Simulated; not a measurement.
# CuO2Ca2Cl2, r2SCAN: a self-consistent calculation at fixed positions

Program: an electronic-structure code (development build), plane waves with its own PAW datasets. The cell is strained, with displaced atoms. It was generated, and needn't be a real material.

## Input

Lengths are in Å, energies in eV and positions fractional. Keys for the starting density, mixing and convergence are left out.

```yaml
crystal:
  lattice:
    - [-0.027595, 3.863853, 0.012382]
    - [3.912315, -0.027595, 0.056696]
    - [1.832554, 1.894148, -7.190912]
  atoms:
    - { symbol: Cu, position: [0.017769, 0.000165, 0.995442] }
    - { symbol: O, position: [0.450909, 0.976243, 0.01245] }
    - { symbol: O, position: [0.99826, 0.515976, 0.001423] }
    - { symbol: Ca, position: [0.381931, 0.40803, 0.208075] }
    - { symbol: Ca, position: [0.61943, 0.624021, 0.783948] }
    - { symbol: Cl, position: [0.184576, 0.174389, 0.635849] }
    - { symbol: Cl, position: [0.828523, 0.801883, 0.359652] }
kpoints:
  mp_grid: { grid: [5, 5, 3], shift: [0.5, 0.5, 0.0] }
magnetization:
  spin_polarized: false
scf:
  occupations: { method: cold, width: 0.0705 }
  lower_state_search: "off"
hamiltonian:
  pseudopotentials: { kind: paw }
  xc: r2scan
basis:
  ecutwfc: 500
```

## Result

- Free energy: -13589.1420 eV per cell, -1941.3060 eV per atom (its zero depends on the PAW datasets)
- Energy extrapolated to zero smearing: -13589.1434 eV per cell
- Valence electrons: 65
- k-points at the start of the run: 38
- Spin: not polarised

Electrons near each atom are the smooth valence density's integral over a sphere (radii in Å: Cu 1.40, O 0.95, Ca 1.40, Cl 1.28). The spheres may overlap, only waves up to 11 Å⁻¹ are summed, and the values aren't ionic charges.

| Atom | Electrons |
|---|---|
| Cu 1 | 19.60 |
| O 2 | 5.80 |
| O 3 | 5.73 |
| Ca 4 | 8.51 |
| Ca 5 | 8.44 |
| Cl 6 | 6.30 |
| Cl 7 | 6.30 |

Long-wave Fourier components of the smooth valence density, as the integral over the cell of the density times exp(-iG·r), in electrons:

| h k l | d, Å | Re | Im |
|---|---|---|---|
| 0 0 1 | 7.223 | 25.6 | -0.04 |
| 0 1 0 | 3.804 | 9.07 | 2.60 |
| 0 1 1 | 3.747 | 9.43 | 2.52 |
| 1 0 0 | 3.739 | 10.2 | -3.38 |
| 1 0 1 | 3.726 | 8.52 | -2.77 |
| 0 0 2 | 3.611 | 12.7 | -0.58 |
| 0 1 -1 | 3.081 | 12.3 | -0.05 |
| 1 0 -1 | 3.024 | 13.2 | -3.48 |
| 1 0 2 | 3.003 | 11.5 | -1.19 |
| 0 1 2 | 2.992 | 12.1 | 0.39 |
| 1 -1 0 | 2.768 | 21.9 | -2.41 |
| 1 1 1 | 2.729 | 22.0 | -2.87 |
| 1 -1 1 | 2.599 | 4.48 | -1.10 |
| 1 1 0 | 2.575 | 3.50 | -3.24 |

This state isn't known to be the ground state.
